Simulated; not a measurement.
# Ru2VGa, r2SCAN: a self-consistent calculation at fixed positions

Program: an electronic-structure code (development build), plane waves with its own PAW datasets. The cell is a known structure type with other elements put in, at an estimated volume. It was generated, and needn't be a real material.

## Input

Lengths are in Å, energies in eV and positions fractional. Keys for the starting density, mixing and convergence are left out.

```yaml
crystal:
  lattice:
    - [0.0, 3.008754, 3.008754]
    - [3.008754, 0.0, 3.008754]
    - [3.008754, 3.008754, 0.0]
  atoms:
    - { symbol: Ru, position: [0.25, 0.25, 0.25] }
    - { symbol: Ru, position: [0.75, 0.75, 0.75] }
    - { symbol: V, position: [0.5, 0.5, 0.5] }
    - { symbol: Ga, position: [0.0, 0.0, 0.0] }
kpoints:
  mp_grid: { grid: [5, 5, 5], shift: [0.0, 0.0, 0.0] }
magnetization:
  spin_polarized: false
scf:
  occupations: { method: fermi_dirac }
  lower_state_search: "off"
hamiltonian:
  pseudopotentials: { kind: paw }
  xc: r2scan
basis:
  ecutwfc: 500
```

## Result

- Free energy: -18490.9675 eV per cell, -4622.7419 eV per atom (its zero depends on the PAW datasets)
- Energy extrapolated to zero smearing: -18490.9597 eV per cell
- Valence electrons: 58
- k-points at the start of the run: 10
- Spin: not polarised

Electrons near each atom are the smooth valence density's integral over a sphere (radii in Å: Ru 1.40, V 1.40, Ga 1.40). The spheres may overlap, only waves up to 11 Å⁻¹ are summed, and the values aren't ionic charges.

| Atom | Electrons |
|---|---|
| Ru 1 | 15.40 |
| Ru 2 | 15.40 |
| V 3 | 12.42 |
| Ga 4 | 12.58 |

Long-wave Fourier components of the smooth valence density, as the integral over the cell of the density times exp(-iG·r), in electrons:

| h k l | d, Å | Re | Im |
|---|---|---|---|
| 0 1 0 | 3.474 | 0.66 | 0.00 |
| 1 0 0 | 3.474 | 0.66 | 0.00 |
| 0 0 1 | 3.474 | 0.66 | 0.00 |
| 1 1 1 | 3.474 | 0.66 | 0.00 |
| 0 1 1 | 3.009 | -1.98 | 0.00 |
| 1 0 1 | 3.009 | -1.98 | 0.00 |
| 1 1 0 | 3.009 | -1.98 | 0.00 |
| 0 1 -1 | 2.127 | 26.0 | 0.00 |
| 1 0 -1 | 2.127 | 26.0 | 0.00 |
| 1 1 2 | 2.127 | 26.0 | 0.00 |
| 1 2 1 | 2.127 | 26.0 | 0.00 |
| 1 -1 0 | 2.127 | 26.0 | 0.00 |
| 2 1 1 | 2.127 | 26.0 | 0.00 |
| 0 2 1 | 1.814 | 1.46 | 0.00 |

This state isn't known to be the ground state.
